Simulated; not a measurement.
# GeBaC2O8, a composed functional: a self-consistent calculation at fixed positions

Program: an electronic-structure code (development build), plane waves with its own PAW datasets. The cell is a known structure type with other elements put in, at an estimated volume. It was generated, and needn't be a real material.

## Input

Lengths are in Å, energies in eV and positions fractional. Keys for the starting density, mixing and convergence are left out.

```yaml
crystal:
  lattice:
    - [3.745548, 2.386223, 0.0]
    - [3.745548, -2.386223, 0.0]
    - [0.626397, 0.0, -7.226583]
  atoms:
    - { symbol: Ge, position: [0.0, 0.0, 0.0] }
    - { symbol: Ba, position: [0.0, 0.0, 0.5] }
    - { symbol: C, position: [0.36962, 0.36962, 0.80495] }
    - { symbol: C, position: [0.63038, 0.63038, 0.19505] }
    - { symbol: O, position: [0.2314, 0.2314, 0.9527] }
    - { symbol: O, position: [0.7686, 0.7686, 0.0473] }
    - { symbol: O, position: [0.3175, 0.3175, 0.6172] }
    - { symbol: O, position: [0.6825, 0.6825, 0.3828] }
    - { symbol: O, position: [0.7288, 0.2294, 0.826] }
    - { symbol: O, position: [0.7706, 0.2712, 0.174] }
    - { symbol: O, position: [0.2712, 0.7706, 0.174] }
    - { symbol: O, position: [0.2294, 0.7288, 0.826] }
kpoints:
  mp_grid: { grid: [5, 5, 3], shift: [0.5, 0.5, 0.0] }
magnetization:
  spin_polarized: false
scf:
  occupations: { method: fermi_dirac }
  lower_state_search: "off"
hamiltonian:
  pseudopotentials: { kind: paw }
  xc: { exchange: { slater: 0.75, rpbe: 0.25 }, correlation: vwn5 }
basis:
  ecutwfc: 420
```

## Result

- Free energy: -15060.5585 eV per cell, -1255.0465 eV per atom (its zero depends on the PAW datasets)
- Energy extrapolated to zero smearing: -15060.4329 eV per cell
- Valence electrons: 80
- k-points at the start of the run: 24
- Spin: not polarised

Electrons near each atom are the smooth valence density's integral over a sphere (radii in Å: Ge 1.40, Ba 1.40, C 1.06, O 0.95). The spheres may overlap, only waves up to 11 Å⁻¹ are summed, and the values aren't ionic charges.

| Atom | Electrons |
|---|---|
| Ge 1 | 16.47 |
| Ba 2 | 7.46 |
| C 3 | 4.93 |
| C 4 | 4.93 |
| O 5 | 5.88 |
| O 6 | 5.88 |
| O 7 | 5.70 |
| O 8 | 5.70 |
| O 9 | 5.87 |
| O 10 | 5.87 |
| O 11 | 5.87 |
| O 12 | 5.87 |

Long-wave Fourier components of the smooth valence density, as its integral over the cell times exp(-iG·r), in electrons:

| h k l | d, Å | Re | Im |
|---|---|---|---|
| 0 0 1 | 7.227 | 20.0 | 0.00 |
| 0 1 0 | 4.021 | 9.60 | 0.00 |
| 1 0 0 | 4.021 | 9.60 | 0.00 |
| 1 1 0 | 3.732 | 18.0 | 0.00 |
| 0 0 2 | 3.613 | 9.15 | 0.00 |
| 0 1 1 | 3.585 | 20.7 | 0.00 |
| 1 0 1 | 3.585 | 20.7 | 0.00 |
| 0 1 -1 | 3.446 | -2.98 | 0.00 |
| 1 0 -1 | 3.446 | -2.98 | 0.00 |
| 1 1 1 | 3.439 | -2.76 | 0.00 |
| 1 1 -1 | 3.205 | 22.0 | 0.00 |
| 0 1 2 | 2.752 | 12.8 | 0.00 |
| 1 0 2 | 2.752 | 12.8 | 0.00 |
| 1 1 2 | 2.716 | -2.89 | 0.00 |

This state isn't known to be the ground state.
